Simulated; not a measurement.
# Pd2I4Cs4Br8, r2SCAN: a self-consistent calculation at fixed positions

Program: an electronic-structure code (development build), plane waves with its own PAW datasets. The cell is strained, with displaced atoms. It was generated, and needn't be a real material.

## Input

Lengths are in Å, energies in eV and positions fractional. Keys for the starting density, mixing and convergence are left out.

```yaml
crystal:
  lattice:
    - [-0.038553, 8.450442, 9.019063]
    - [4.206167, -4.282429, 4.544975]
    - [4.175632, 4.247885, -4.548722]
  atoms:
    - { symbol: Pd, position: [0.996989, 0.990593, 0.98523] }
    - { symbol: Pd, position: [0.496213, 0.496605, 0.492862] }
    - { symbol: I, position: [0.170317, 0.168613, 0.817355] }
    - { symbol: I, position: [0.671642, 0.670252, 0.324331] }
    - { symbol: I, position: [0.331238, 0.332635, 0.675467] }
    - { symbol: I, position: [0.825579, 0.823801, 0.17557] }
    - { symbol: Cs, position: [0.374198, 0.880004, 0.136296] }
    - { symbol: Cs, position: [0.880632, 0.382783, 0.623849] }
    - { symbol: Cs, position: [0.126902, 0.620176, 0.378378] }
    - { symbol: Cs, position: [0.622715, 0.128448, 0.881562] }
    - { symbol: Br, position: [0.100414, 0.098656, 0.296406] }
    - { symbol: Br, position: [0.598044, 0.606902, 0.816106] }
    - { symbol: Br, position: [0.102984, 0.696589, 0.895899] }
    - { symbol: Br, position: [0.602262, 0.193188, 0.395992] }
    - { symbol: Br, position: [0.39686, 0.401559, 0.195957] }
    - { symbol: Br, position: [0.901698, 0.896121, 0.697078] }
    - { symbol: Br, position: [0.397155, 0.810884, 0.600507] }
    - { symbol: Br, position: [0.902975, 0.306081, 0.108056] }
kpoints:
  mp_grid: { grid: [2, 3, 3], shift: [0.0, 0.0, 0.5] }
magnetization:
  spin_polarized: false
scf:
  occupations: { method: fermi_dirac, width: 0.0177 }
  lower_state_search: "off"
hamiltonian:
  pseudopotentials: { kind: paw }
  xc: r2scan
basis:
  ecutwfc: 500
```

## Result

- Free energy: -89189.8571 eV per cell, -4954.9921 eV per atom (its zero depends on the PAW datasets)
- Energy extrapolated to zero smearing: -89189.8571 eV per cell
- Valence electrons: 196
- k-points at the start of the run: 10
- Spin: not polarised

Electrons near each atom are the smooth valence density's integral over a sphere (radii in Å: Pd 1.40, I 1.40, Cs 1.40, Br 1.40). The spheres may overlap, only waves up to 11 Å⁻¹ are summed, and the values aren't ionic charges.

| Atom | Electrons |
|---|---|
| Pd 1 | 17.46 |
| Pd 2 | 17.32 |
| I 3 | 15.01 |
| I 4 | 15.03 |
| I 5 | 15.01 |
| I 6 | 15.02 |
| Cs 7 | 6.68 |
| Cs 8 | 6.67 |
| Cs 9 | 6.68 |
| Cs 10 | 6.67 |
| Br 11 | 6.13 |
| Br 12 | 6.09 |
| Br 13 | 6.15 |
| Br 14 | 6.12 |
| Br 15 | 6.17 |
| Br 16 | 6.23 |
| Br 17 | 6.11 |
| Br 18 | 6.12 |

Long-wave Fourier components of the smooth valence density, as the integral over the cell of the density times exp(-iG·r), in electrons:

| h k l | d, Å | Re | Im |
|---|---|---|---|
| 1 0 0 | 12.334 | -0.12 | -0.61 |
| 0 1 0 | 6.969 | -0.61 | 1.30 |
| 0 0 1 | 6.934 | -0.40 | 0.13 |
| 0 1 -1 | 6.221 | 12.0 | -0.80 |
| 2 0 0 | 6.167 | 13.8 | 1.12 |
| 1 0 -1 | 6.154 | 10.2 | -1.11 |
| 1 1 0 | 6.148 | 12.1 | 1.48 |
| 1 -1 0 | 5.989 | 67.8 | -1.03 |
| 1 0 1 | 5.940 | 67.8 | 4.50 |
| 1 1 -1 | 5.704 | 1.41 | -0.90 |
| 1 -1 1 | 5.416 | 1.01 | 0.41 |
| 2 0 -1 | 4.706 | 0.20 | -3.07 |
| 2 1 0 | 4.690 | -0.13 | -2.27 |
| 2 -1 0 | 4.550 | 0.07 | -0.19 |

This state isn't known to be the ground state.
